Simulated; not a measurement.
# Ca2Al2Si2Zn2As2, PBEsol: a self-consistent calculation at fixed positions

Program: an electronic-structure code (development build), plane waves with its own PAW datasets. The cell is a stack of two films. It was generated, and needn't be a real material.

## Input

Lengths are in Å, energies in eV and positions fractional. Keys for the starting density, mixing and convergence are left out.

```yaml
crystal:
  lattice:
    - [3.980815, 0.063243, 0.001153]
    - [2.045175, 3.580518, -0.089522]
    - [0.004201, -0.378939, 14.359673]
  atoms:
    - { symbol: Ca, position: [0.71408, 0.265082, 0.063301] }
    - { symbol: Al, position: [0.033751, 0.584396, 0.360257] }
    - { symbol: Al, position: [0.355782, 0.914274, 0.237972] }
    - { symbol: Si, position: [0.029655, 0.576106, 0.188078] }
    - { symbol: Si, position: [0.361054, 0.921427, 0.40305] }
    - { symbol: Zn, position: [0.054034, 0.989745, 0.745576] }
    - { symbol: Zn, position: [0.392109, 0.29367, 0.626011] }
    - { symbol: As, position: [0.047531, 0.977522, 0.570766] }
    - { symbol: As, position: [0.376596, 0.304351, 0.787432] }
    - { symbol: Ca, position: [0.722723, 0.641068, 0.915573] }
kpoints:
  mp_grid: { grid: [5, 5, 2], shift: [0.5, 0.0, 0.5] }
magnetization:
  spin_polarized: false
scf:
  occupations: { method: fermi_dirac }
  lower_state_search: "off"
hamiltonian:
  pseudopotentials: { kind: paw }
  xc: pbesol
basis:
  ecutwfc: 420
```

## Result

- Free energy: -22066.9127 eV per cell, -2206.6913 eV per atom (its zero depends on the PAW datasets)
- Energy extrapolated to zero smearing: -22066.8389 eV per cell
- Valence electrons: 88
- k-points at the start of the run: 25
- Spin: not polarised

Electrons near each atom are the smooth valence density's integral over a sphere (radii in Å: Ca 1.40, Al 1.40, Si 1.40, Zn 1.40, As 1.40). The spheres may overlap, only waves up to 11 Å⁻¹ are summed, and the values aren't ionic charges.

| Atom | Electrons |
|---|---|
| Ca 1 | 8.58 |
| Al 2 | 2.35 |
| Al 3 | 2.39 |
| Si 4 | 3.59 |
| Si 5 | 3.50 |
| Zn 6 | 11.54 |
| Zn 7 | 11.54 |
| As 8 | 14.16 |
| As 9 | 14.41 |
| Ca 10 | 8.54 |

Long-wave Fourier components of the smooth valence density, as its integral over the cell times exp(-iG·r), in electrons:

| h k l | d, Å | Re | Im |
|---|---|---|---|
| 0 0 1 | 14.345 | -4.49 | 31.2 |
| 0 0 2 | 7.173 | -8.29 | -12.2 |
| 0 0 3 | 4.782 | -0.99 | -0.54 |
| 0 0 4 | 3.586 | -0.72 | -17.1 |
| 0 1 0 | 3.544 | 9.22 | -16.1 |
| 1 1 0 | 3.517 | 11.2 | 9.46 |
| 0 1 -1 | 3.483 | -26.4 | -6.82 |
| 1 1 -1 | 3.435 | 3.85 | -7.77 |
| 1 0 0 | 3.424 | 2.49 | -9.71 |
| 0 1 1 | 3.400 | -2.12 | 7.11 |
| 1 1 1 | 3.397 | -16.2 | -0.31 |
| 1 0 1 | 3.351 | 5.61 | 15.9 |
| 1 0 -1 | 3.311 | -20.9 | 16.8 |
| 0 1 -2 | 3.245 | 11.0 | 16.2 |

This state isn't known to be the ground state.
